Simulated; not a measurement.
# Mg2H4, PBEsol: a self-consistent calculation at fixed positions

Program: an electronic-structure code (development build), plane waves with its own PAW datasets. The cell matches entry 2310000 of the Crystallography Open Database, at 1.012 times its volume per atom.

## Input

Lengths are in Å, energies in eV and positions fractional. Keys for the starting density, mixing and convergence are left out.

```yaml
crystal:
  lattice:
    - [4.57947471, 0.0, 0.0]
    - [0.0, 4.57947471, 0.0]
    - [0.0, 0.0, 3.03220294]
  atoms:
    - { symbol: Mg, position: [0.0, 0.0, 0.0] }
    - { symbol: Mg, position: [0.5, 0.5, 0.5] }
    - { symbol: H, position: [0.3051, 0.3051, 0.0] }
    - { symbol: H, position: [0.1949, 0.8051, 0.5] }
    - { symbol: H, position: [0.6949, 0.6949, 0.0] }
    - { symbol: H, position: [0.8051, 0.1949, 0.5] }
kpoints:
  mp_grid: { grid: [4, 4, 6], shift: [0.0, 0.0, 0.5] }
magnetization:
  spin_polarized: false
scf:
  occupations: { method: gaussian, width: 0.0599 }
  lower_state_search: "off"
hamiltonian:
  pseudopotentials: { kind: paw }
  xc: pbesol
total_charge: 2
basis:
  ecutwfc: 420
```

## Result

- Free energy: -3889.8949 eV per cell, -648.3158 eV per atom (its zero depends on the PAW datasets)
- Energy extrapolated to zero smearing: -3889.8895 eV per cell
- Valence electrons: 22
- k-points at the start of the run: 18
- Spin: not polarised

Electrons near each atom are the smooth valence density's integral over a sphere (radii in Å: Mg 1.40, H 0.66). The spheres may overlap, only waves up to 11 Å⁻¹ are summed, and the values aren't ionic charges.

| Atom | Electrons |
|---|---|
| Mg 1 | 8.74 |
| Mg 2 | 8.74 |
| H 3 | 0.52 |
| H 4 | 0.52 |
| H 5 | 0.52 |
| H 6 | 0.52 |

Long-wave Fourier components of the smooth valence density, as its integral over the cell times exp(-iG·r), in electrons:

| h k l | d, Å | Re | Im |
|---|---|---|---|
| 1 1 0 | 3.238 | 14.8 | 0.00 |
| 1 -1 0 | 3.238 | 14.8 | 0.00 |
| 0 1 1 | 2.528 | 12.3 | 0.00 |
| 0 1 -1 | 2.528 | 12.3 | 0.00 |
| 1 0 1 | 2.528 | 12.3 | 0.00 |
| 1 0 -1 | 2.528 | 12.3 | 0.00 |
| 0 2 0 | 2.290 | 11.2 | 0.00 |
| 2 0 0 | 2.290 | 11.2 | 0.00 |
| 1 1 1 | 2.213 | -1.56 | 0.00 |
| 1 1 -1 | 2.213 | -1.56 | 0.00 |
| 1 -1 1 | 2.213 | 1.56 | 0.00 |
| 1 -1 -1 | 2.213 | 1.56 | 0.00 |
| 1 2 0 | 2.048 | 0.94 | 0.00 |
| 1 -2 0 | 2.048 | -0.94 | 0.00 |

This state isn't known to be the ground state.
